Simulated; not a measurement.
# PbS, PBE: a self-consistent calculation at fixed positions

Program: an electronic-structure code (development build), plane waves with its own PAW datasets. The cell is a known structure type with other elements put in, at an estimated volume. It was generated, and needn't be a real material.

## Input

Lengths are in Å, energies in eV and positions fractional. Keys for the starting density, mixing and convergence are left out.

```yaml
crystal:
  lattice:
    - [0.0, 2.948497, 2.948497]
    - [2.948497, 0.0, 2.948497]
    - [2.948497, 2.948497, 0.0]
  atoms:
    - { symbol: Pb, position: [0.0, 0.0, 0.0] }
    - { symbol: S, position: [0.5, 0.5, 0.5] }
kpoints:
  mp_grid: { grid: [5, 5, 5], shift: [0.0, 0.0, 0.0] }
magnetization:
  spin_polarized: false
scf:
  occupations: { method: fermi_dirac }
  lower_state_search: "off"
hamiltonian:
  pseudopotentials: { kind: paw }
  xc: pbe
basis:
  ecutwfc: 420
```

## Result

- Free energy: -12809.5559 eV per cell, -6404.7779 eV per atom (its zero depends on the PAW datasets)
- Energy extrapolated to zero smearing: -12809.5557 eV per cell
- Valence electrons: 20
- k-points at the start of the run: 10
- Spin: not polarised

Electrons near each atom are the smooth valence density's integral over a sphere (radii in Å: Pb 1.40, S 1.32). The spheres may overlap, only waves up to 11 Å⁻¹ are summed, and the values aren't ionic charges.

| Atom | Electrons |
|---|---|
| Pb 1 | 11.87 |
| S 2 | 5.26 |

Long-wave Fourier components of the smooth valence density, as its integral over the cell times exp(-iG·r), in electrons:

| h k l | d, Å | Re | Im |
|---|---|---|---|
| 0 0 1 | 3.405 | 5.16 | 0.00 |
| 0 1 0 | 3.405 | 5.16 | 0.00 |
| 1 0 0 | 3.405 | 5.16 | 0.00 |
| 1 1 1 | 3.405 | 5.16 | 0.00 |
| 0 1 1 | 2.949 | 9.91 | 0.00 |
| 1 0 1 | 2.949 | 9.91 | 0.00 |
| 1 1 0 | 2.949 | 9.91 | 0.00 |
| 0 1 -1 | 2.085 | 5.54 | 0.00 |
| 1 0 -1 | 2.085 | 5.54 | 0.00 |
| 1 1 2 | 2.085 | 5.54 | 0.00 |
| 1 2 1 | 2.085 | 5.54 | 0.00 |
| 1 -1 0 | 2.085 | 5.54 | 0.00 |
| 2 1 1 | 2.085 | 5.54 | 0.00 |
| 0 1 2 | 1.778 | 3.07 | 0.00 |

This state isn't known to be the ground state.
